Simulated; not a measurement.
# N4Be4Ca2, PBE: a self-consistent calculation at fixed positions

Program: an electronic-structure code (development build), plane waves with its own PAW datasets. The cell is disordered. It was generated, and needn't be a real material.

## Input

Lengths are in Å, energies in eV and positions fractional. Keys for the starting density, mixing and convergence are left out.

```yaml
crystal:
  lattice:
    - [5.214409, 1.008762, -0.665402]
    - [-0.294924, 4.69463, -0.268339]
    - [0.033356, 0.838856, 4.706585]
  atoms:
    - { symbol: "N", position: [0.357421, 0.134016, 0.571836] }
    - { symbol: "N", position: [0.675562, 0.983991, 0.673447] }
    - { symbol: "N", position: [0.866697, 0.355811, 0.431824] }
    - { symbol: "N", position: [0.14832, 0.352429, 0.193012] }
    - { symbol: Be, position: [0.725741, 0.565152, 0.826526] }
    - { symbol: Be, position: [0.506769, 0.3987, 0.320353] }
    - { symbol: Be, position: [0.361615, 0.463595, 0.890245] }
    - { symbol: Be, position: [0.85693, 0.171973, 0.081743] }
    - { symbol: Ca, position: [0.059986, 0.786299, 0.503887] }
    - { symbol: Ca, position: [0.445652, 0.932193, 0.087524] }
kpoints:
  mp_grid: { grid: [4, 4, 4], shift: [0.0, 0.0, 0.5] }
magnetization:
  spin_polarized: false
scf:
  occupations: { method: fermi_dirac }
  lower_state_search: "off"
hamiltonian:
  pseudopotentials: { kind: paw }
  xc: pbe
basis:
  ecutwfc: 420
```

## Result

- Free energy: -5532.3363 eV per cell, -553.2336 eV per atom (its zero depends on the PAW datasets)
- Energy extrapolated to zero smearing: -5532.2786 eV per cell
- Valence electrons: 48
- k-points at the start of the run: 32
- Spin: not polarised

Electrons near each atom are the smooth valence density's integral over a sphere (radii in Å: N 1.02, Be 1.31, Ca 1.40). The spheres may overlap, only waves up to 11 Å⁻¹ are summed, and the values aren't ionic charges.

| Atom | Electrons |
|---|---|
| N 1 | 4.63 |
| N 2 | 4.60 |
| N 3 | 4.56 |
| N 4 | 4.61 |
| Be 5 | 1.81 |
| Be 6 | 2.23 |
| Be 7 | 2.03 |
| Be 8 | 1.98 |
| Ca 9 | 8.68 |
| Ca 10 | 8.81 |

Long-wave Fourier components of the smooth valence density, as the integral over the cell of the density times exp(-iG·r), in electrons:

| h k l | d, Å | Re | Im |
|---|---|---|---|
| 1 0 0 | 5.278 | -0.87 | -3.94 |
| 0 0 1 | 4.723 | -7.30 | -3.64 |
| 0 1 0 | 4.629 | 7.78 | -0.66 |
| 1 1 0 | 3.761 | -8.38 | 0.35 |
| 1 0 -1 | 3.709 | -5.43 | 0.81 |
| 0 1 1 | 3.546 | -2.50 | 3.38 |
| 1 0 1 | 3.357 | -13.5 | -3.89 |
| 1 -1 0 | 3.254 | -8.85 | -1.92 |
| 0 1 -1 | 3.109 | 2.91 | -3.90 |
| 1 1 1 | 2.994 | -9.52 | -4.60 |
| 1 -1 -1 | 2.896 | -2.45 | 5.93 |
| 1 1 -1 | 2.893 | 1.31 | -7.42 |
| 2 0 0 | 2.639 | 3.84 | 0.91 |
| 1 -1 1 | 2.506 | 1.14 | 9.80 |

This state isn't known to be the ground state.
